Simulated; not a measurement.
# Ge3Yb3Ag3, PBE: a self-consistent calculation at fixed positions

Program: an electronic-structure code (development build), plane waves with its own PAW datasets. The cell is strained, with displaced atoms. It was generated, and needn't be a real material.

## Input

Lengths are in Å, energies in eV and positions fractional. Keys for the starting density, mixing and convergence are left out.

```yaml
crystal:
  lattice:
    - [7.107024, 0.004561, -0.013399]
    - [-3.549562, 6.217905, 0.018925]
    - [-0.007863, 0.008285, 4.174457]
  atoms:
    - { symbol: Ge, position: [0.979007, 0.010048, 0.015264] }
    - { symbol: Yb, position: [0.592236, 0.998637, 0.993625] }
    - { symbol: Yb, position: [0.424181, 0.416313, 0.024171] }
    - { symbol: Yb, position: [0.997313, 0.582769, 0.999446] }
    - { symbol: Ge, position: [0.331882, 0.670689, 0.48643] }
    - { symbol: Ge, position: [0.683695, 0.33748, 0.517425] }
    - { symbol: Ag, position: [0.244712, 0.000202, 0.503963] }
    - { symbol: Ag, position: [0.7632, 0.766442, 0.510046] }
    - { symbol: Ag, position: [0.013002, 0.268701, 0.484686] }
kpoints:
  mp_grid: { grid: [3, 3, 4], shift: [0.0, 0.5, 0.0] }
magnetization:
  spin_polarized: true
scf:
  occupations: { method: fermi_dirac }
hamiltonian:
  pseudopotentials: { kind: paw }
  xc: pbe
basis:
  ecutwfc: 420
```

## Result

- Free energy: -77046.0071 eV per cell, -8560.6675 eV per atom (its zero depends on the PAW datasets)
- Energy extrapolated to zero smearing: -77045.7858 eV per cell
- Valence electrons: 171
- k-points at the start of the run: 19
- Spin: collinear, with every site's spin moment under 0.01 μB

Electrons near each atom are the smooth valence density's integral over a sphere (radii in Å: Ge 1.40, Yb 1.40, Ag 1.40). The spheres may overlap, only waves up to 11 Å⁻¹ are summed, and the values aren't ionic charges.

| Atom | Electrons |
|---|---|
| Ge 1 | 13.06 |
| Yb 2 | 22.09 |
| Yb 3 | 22.04 |
| Yb 4 | 22.06 |
| Ge 5 | 13.06 |
| Ge 6 | 13.08 |
| Ag 7 | 18.07 |
| Ag 8 | 18.18 |
| Ag 9 | 18.23 |

Long-wave Fourier components of the smooth valence density, as its integral over the cell times exp(-iG·r), in electrons:

| h k l | d, Å | Re | Im |
|---|---|---|---|
| 0 1 0 | 6.220 | 1.03 | -0.39 |
| 1 0 0 | 6.174 | 4.56 | 3.06 |
| 1 -1 0 | 6.168 | 0.63 | 2.98 |
| 0 0 1 | 4.174 | 0.67 | -3.02 |
| 1 1 0 | 3.584 | -5.60 | 7.43 |
| 1 -2 0 | 3.580 | -1.24 | 8.14 |
| 2 -1 0 | 3.554 | -6.00 | -4.42 |
| 0 1 1 | 3.473 | -7.53 | 1.58 |
| 1 -1 -1 | 3.465 | -7.71 | 5.02 |
| 1 0 -1 | 3.460 | -4.36 | 4.51 |
| 0 1 -1 | 3.460 | -3.76 | -3.25 |
| 1 0 1 | 3.456 | -12.3 | 3.71 |
| 1 -1 1 | 3.449 | -1.54 | -2.11 |
| 0 2 0 | 3.110 | 21.1 | 5.31 |

This state isn't known to be the ground state.
